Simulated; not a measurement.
# YPdBi, r2SCAN: a self-consistent calculation at fixed positions

Program: an electronic-structure code (development build), plane waves with its own PAW datasets. The cell is a known structure type with other elements put in, at an estimated volume. It was generated, and needn't be a real material.

## Input

Lengths are in Å, energies in eV and positions fractional. Keys for the starting density, mixing and convergence are left out.

```yaml
crystal:
  lattice:
    - [0.0, 3.41261521, 3.41261521]
    - [3.41261521, 0.0, 3.41261521]
    - [3.41261521, 3.41261521, 0.0]
  atoms:
    - { symbol: "Y", position: [0.0, 0.0, 0.0] }
    - { symbol: Pd, position: [0.25, 0.25, 0.25] }
    - { symbol: Bi, position: [0.5, 0.5, 0.5] }
kpoints:
  mp_grid: { grid: [5, 5, 5], shift: [0.0, 0.0, 0.0] }
magnetization:
  spin_polarized: false
scf:
  occupations: { method: fermi_dirac, width: 0.0101 }
  lower_state_search: "off"
hamiltonian:
  pseudopotentials: { kind: paw }
  xc: r2scan
basis:
  ecutwfc: 500
```

## Result

- Free energy: -23259.6153 eV per cell, -7753.2051 eV per atom (its zero depends on the PAW datasets)
- Energy extrapolated to zero smearing: -23259.6152 eV per cell
- Valence electrons: 44
- k-points at the start of the run: 10
- Spin: not polarised

Electrons near each atom are the smooth valence density's integral over a sphere (radii in Å: Y 1.40, Pd 1.40, Bi 1.40). The spheres may overlap, only waves up to 11 Å⁻¹ are summed, and the values aren't ionic charges.

| Atom | Electrons |
|---|---|
| Y 1 | 8.78 |
| Pd 2 | 17.37 |
| Bi 3 | 12.95 |

Long-wave Fourier components of the smooth valence density, as its integral over the cell times exp(-iG·r), in electrons:

| h k l | d, Å | Re | Im |
|---|---|---|---|
| 0 1 0 | 3.941 | -3.37 | -14.0 |
| 1 0 0 | 3.941 | -3.37 | -14.0 |
| 0 0 1 | 3.941 | -3.37 | -14.0 |
| 1 1 1 | 3.941 | -3.37 | 14.0 |
| 1 1 0 | 3.413 | 2.12 | 0.00 |
| 0 1 1 | 3.413 | 2.12 | 0.00 |
| 1 0 1 | 3.413 | 2.12 | 0.00 |
| 1 -1 0 | 2.413 | 19.3 | 0.00 |
| 0 1 -1 | 2.413 | 19.3 | 0.00 |
| 1 0 -1 | 2.413 | 19.3 | 0.00 |
| 1 2 1 | 2.413 | 19.3 | 0.00 |
| 2 1 1 | 2.413 | 19.3 | 0.00 |
| 1 1 2 | 2.413 | 19.3 | 0.00 |
| 0 2 1 | 2.058 | -1.54 | 7.63 |

This state isn't known to be the ground state.
